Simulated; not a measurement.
# Mg3Sb2Te, a composed functional: a self-consistent calculation at fixed positions

Program: an electronic-structure code (development build), plane waves with its own PAW datasets. The cell is a crystal's, with a point defect. It was generated, and needn't be a real material.

## Input

Lengths are in Å, energies in eV and positions fractional. Keys for the starting density, mixing and convergence are left out.

```yaml
crystal:
  lattice:
    - [2.549373, 4.365603, 0.013469]
    - [-2.527986, 4.353255, 0.020133]
    - [-0.010534, 0.030668, 8.080601]
  atoms:
    - { symbol: Mg, position: [0.99365, 0.013107, 0.004541] }
    - { symbol: Sb, position: [0.352055, 0.332669, 0.226204] }
    - { symbol: Sb, position: [0.674521, 0.680511, 0.779021] }
    - { symbol: Mg, position: [0.316113, 0.337881, 0.628317] }
    - { symbol: Mg, position: [0.694619, 0.642848, 0.379899] }
    - { symbol: Te, position: [0.078437, 0.975771, 0.565743] }
kpoints:
  mp_grid: { grid: [4, 4, 3], shift: [0.0, 0.5, 0.5] }
magnetization:
  spin_polarized: false
scf:
  occupations: { method: cold, width: 0.0156 }
  lower_state_search: "off"
hamiltonian:
  pseudopotentials: { kind: paw }
  xc:
    exchange: { pbe: { weight: 1.0, kappa: 0.586, mu: 0.2621 } }
    correlation: pbe
basis:
  ecutwfc: 420
```

## Result

- Free energy: -25814.5768 eV per cell, -4302.4295 eV per atom (its zero depends on the PAW datasets)
- Energy extrapolated to zero smearing: -25814.5767 eV per cell
- Valence electrons: 76
- k-points at the start of the run: 24
- Spin: not polarised

Electrons near each atom are the smooth valence density's integral over a sphere (radii in Å: Mg 1.40, Sb 1.40, Te 1.40). The spheres may overlap, only waves up to 11 Å⁻¹ are summed, and the values aren't ionic charges.

| Atom | Electrons |
|---|---|
| Mg 1 | 8.60 |
| Sb 2 | 13.01 |
| Sb 3 | 13.03 |
| Mg 4 | 8.89 |
| Mg 5 | 8.73 |
| Te 6 | 14.12 |

Long-wave Fourier components of the smooth valence density, as its integral over the cell times exp(-iG·r), in electrons:

| h k l | d, Å | Re | Im |
|---|---|---|---|
| 0 0 1 | 8.080 | -12.8 | 5.86 |
| 1 0 0 | 4.397 | 0.66 | -4.26 |
| 0 1 0 | 4.378 | 0.25 | 1.01 |
| 1 1 0 | 4.359 | -0.90 | -3.15 |
| 0 0 2 | 4.040 | -4.72 | -8.36 |
| 1 0 1 | 3.865 | -4.64 | 10.2 |
| 1 0 -1 | 3.860 | 6.30 | 0.44 |
| 0 1 1 | 3.859 | -8.14 | 3.78 |
| 1 1 1 | 3.849 | 12.4 | 4.89 |
| 0 1 -1 | 3.840 | 12.6 | -7.14 |
| 1 1 -1 | 3.824 | -7.97 | 2.04 |
| 0 1 2 | 2.978 | 5.22 | -7.07 |
| 1 0 2 | 2.977 | 0.19 | -8.59 |
| 1 1 2 | 2.975 | 35.4 | -11.6 |

This state isn't known to be the ground state.
